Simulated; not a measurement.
# B3C2Y2KHSiGa, BLYP: a self-consistent calculation at fixed positions

Program: an electronic-structure code (development build), plane waves with its own PAW datasets. The cell is a stack of two films. It was generated, and needn't be a real material.

## Input

Lengths are in Å, energies in eV and positions fractional. Keys for the starting density, mixing and convergence are left out.

```yaml
crystal:
  lattice:
    - [3.845504, 0.05927, -0.075428]
    - [-1.820175, 6.95662, 0.007178]
    - [-0.139344, -0.032594, 7.280957]
  atoms:
    - { symbol: B, position: [0.672744, 0.871188, 0.114138] }
    - { symbol: C, position: [0.548122, 0.637599, 0.102187] }
    - { symbol: C, position: [0.753513, 0.042954, 0.145792] }
    - { symbol: B, position: [0.389062, 0.425749, 0.124509] }
    - { symbol: B, position: [0.83188, 0.282251, 0.090697] }
    - { symbol: "Y", position: [0.270021, 0.100639, 0.354326] }
    - { symbol: "Y", position: [0.033369, 0.578959, 0.339401] }
    - { symbol: K, position: [0.810403, 0.671641, 0.706675] }
    - { symbol: H, position: [0.31515, 0.723552, 0.906477] }
    - { symbol: Si, position: [0.042625, 0.20217, 0.821732] }
    - { symbol: Ga, position: [0.533469, 0.153505, 0.632188] }
kpoints:
  mp_grid: { grid: [5, 3, 3], shift: [0.0, 0.0, 0.0] }
magnetization:
  spin_polarized: false
scf:
  occupations: { method: cold, width: 0.0227 }
  lower_state_search: "off"
hamiltonian:
  pseudopotentials: { kind: paw }
  xc: blyp
basis:
  ecutwfc: 420
```

## Result

- Free energy: -14678.9401 eV per cell, -1334.4491 eV per atom (its zero depends on the PAW datasets)
- Energy extrapolated to zero smearing: -14678.9398 eV per cell
- Valence electrons: 66
- k-points at the start of the run: 23
- Spin: not polarised

Electrons near each atom are the smooth valence density's integral over a sphere (radii in Å: B 1.15, C 1.06, Y 1.40, K 1.40, H 0.66, Si 1.40, Ga 1.40). The spheres may overlap, only waves up to 11 Å⁻¹ are summed, and the values aren't ionic charges.

| Atom | Electrons |
|---|---|
| B 1 | 3.86 |
| C 2 | 3.93 |
| C 3 | 4.39 |
| B 4 | 2.98 |
| B 5 | 2.67 |
| Y 6 | 9.14 |
| Y 7 | 8.91 |
| K 8 | 7.91 |
| H 9 | 0.57 |
| Si 10 | 3.17 |
| Ga 11 | 12.53 |

Long-wave Fourier components of the smooth valence density, as its integral over the cell times exp(-iG·r), in electrons:

| h k l | d, Å | Re | Im |
|---|---|---|---|
| 0 0 1 | 7.277 | -7.48 | -5.55 |
| 0 1 0 | 6.984 | 3.44 | -6.28 |
| 0 1 -1 | 5.059 | -5.90 | 2.94 |
| 0 1 1 | 5.019 | -1.96 | 7.74 |
| 1 0 0 | 3.733 | -5.07 | 4.39 |
| 1 -1 0 | 3.676 | -4.12 | -10.1 |
| 0 0 2 | 3.638 | -10.2 | -9.76 |
| 0 2 0 | 3.492 | -1.89 | -26.4 |
| 1 0 -1 | 3.376 | 8.80 | 10.5 |
| 1 -1 -1 | 3.328 | -0.29 | 15.4 |
| 1 0 1 | 3.269 | -6.68 | -1.37 |
| 0 1 -2 | 3.237 | 5.35 | 2.01 |
| 1 -1 1 | 3.236 | 12.9 | 14.0 |
| 0 1 2 | 3.216 | -2.65 | -6.69 |

This state isn't known to be the ground state.
